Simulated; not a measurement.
# S3Rh3Dy3, PBE: a self-consistent calculation at fixed positions

Program: an electronic-structure code (development build), plane waves with its own PAW datasets. The cell is a known structure type with other elements put in, then strained and with its atoms displaced. It was generated, and needn't be a real material.

## Input

Lengths are in Å, energies in eV and positions fractional. Keys for the starting density, mixing and convergence are left out.

```yaml
crystal:
  lattice:
    - [7.209068, -0.058948, -0.010331]
    - [-3.655585, 6.281168, -0.027716]
    - [-0.005368, -0.019726, 3.768651]
  atoms:
    - { symbol: S, position: [0.267395, 0.019028, 0.985442] }
    - { symbol: S, position: [0.748147, 0.756648, 0.010282] }
    - { symbol: S, position: [0.993384, 0.24562, 0.010949] }
    - { symbol: Rh, position: [0.986331, 0.006466, 0.496114] }
    - { symbol: Rh, position: [0.323555, 0.668115, 0.994779] }
    - { symbol: Rh, position: [0.674241, 0.325112, 0.994148] }
    - { symbol: Dy, position: [0.568107, 0.00037, 0.513513] }
    - { symbol: Dy, position: [0.397993, 0.398983, 0.486892] }
    - { symbol: Dy, position: [0.996461, 0.577535, 0.48251] }
kpoints:
  mp_grid: { grid: [3, 3, 5], shift: [0.5, 0.5, 0.0] }
magnetization:
  spin_polarized: false
scf:
  occupations: { method: fermi_dirac }
  lower_state_search: "off"
hamiltonian:
  pseudopotentials: { kind: paw }
  xc: pbe
basis:
  ecutwfc: 420
```

## Result

- Free energy: -53727.9618 eV per cell, -5969.7735 eV per atom (its zero depends on the PAW datasets)
- Energy extrapolated to zero smearing: -53726.7776 eV per cell
- Valence electrons: 129
- k-points at the start of the run: 23
- Spin: not polarised

Electrons near each atom are the smooth valence density's integral over a sphere (radii in Å: S 1.32, Rh 1.40, Dy 1.40). The spheres may overlap, only waves up to 11 Å⁻¹ are summed, and the values aren't ionic charges.

| Atom | Electrons |
|---|---|
| S 1 | 5.30 |
| S 2 | 5.24 |
| S 3 | 5.32 |
| Rh 4 | 16.21 |
| Rh 5 | 16.29 |
| Rh 6 | 16.33 |
| Dy 7 | 18.02 |
| Dy 8 | 17.94 |
| Dy 9 | 18.00 |

Long-wave Fourier components of the smooth valence density, as its integral over the cell times exp(-iG·r), in electrons:

| h k l | d, Å | Re | Im |
|---|---|---|---|
| 1 -1 0 | 6.289 | -11.2 | 1.21 |
| 0 1 0 | 6.251 | -6.07 | -3.74 |
| 1 0 0 | 6.201 | -6.81 | -1.39 |
| 0 0 1 | 3.768 | -20.3 | -1.15 |
| 1 -2 0 | 3.634 | 17.3 | 20.7 |
| 2 -1 0 | 3.604 | 18.3 | -17.0 |
| 1 1 0 | 3.582 | 11.3 | 20.6 |
| 0 1 -1 | 3.243 | -10.1 | -1.30 |
| 1 -1 1 | 3.236 | -11.7 | -2.01 |
| 1 0 -1 | 3.232 | -8.97 | 3.72 |
| 1 -1 -1 | 3.229 | -10.4 | 1.55 |
| 0 1 1 | 3.212 | -9.86 | 4.54 |
| 1 0 1 | 3.209 | -10.2 | -1.26 |
| 2 -2 0 | 3.145 | 28.8 | 4.66 |

This state isn't known to be the ground state.
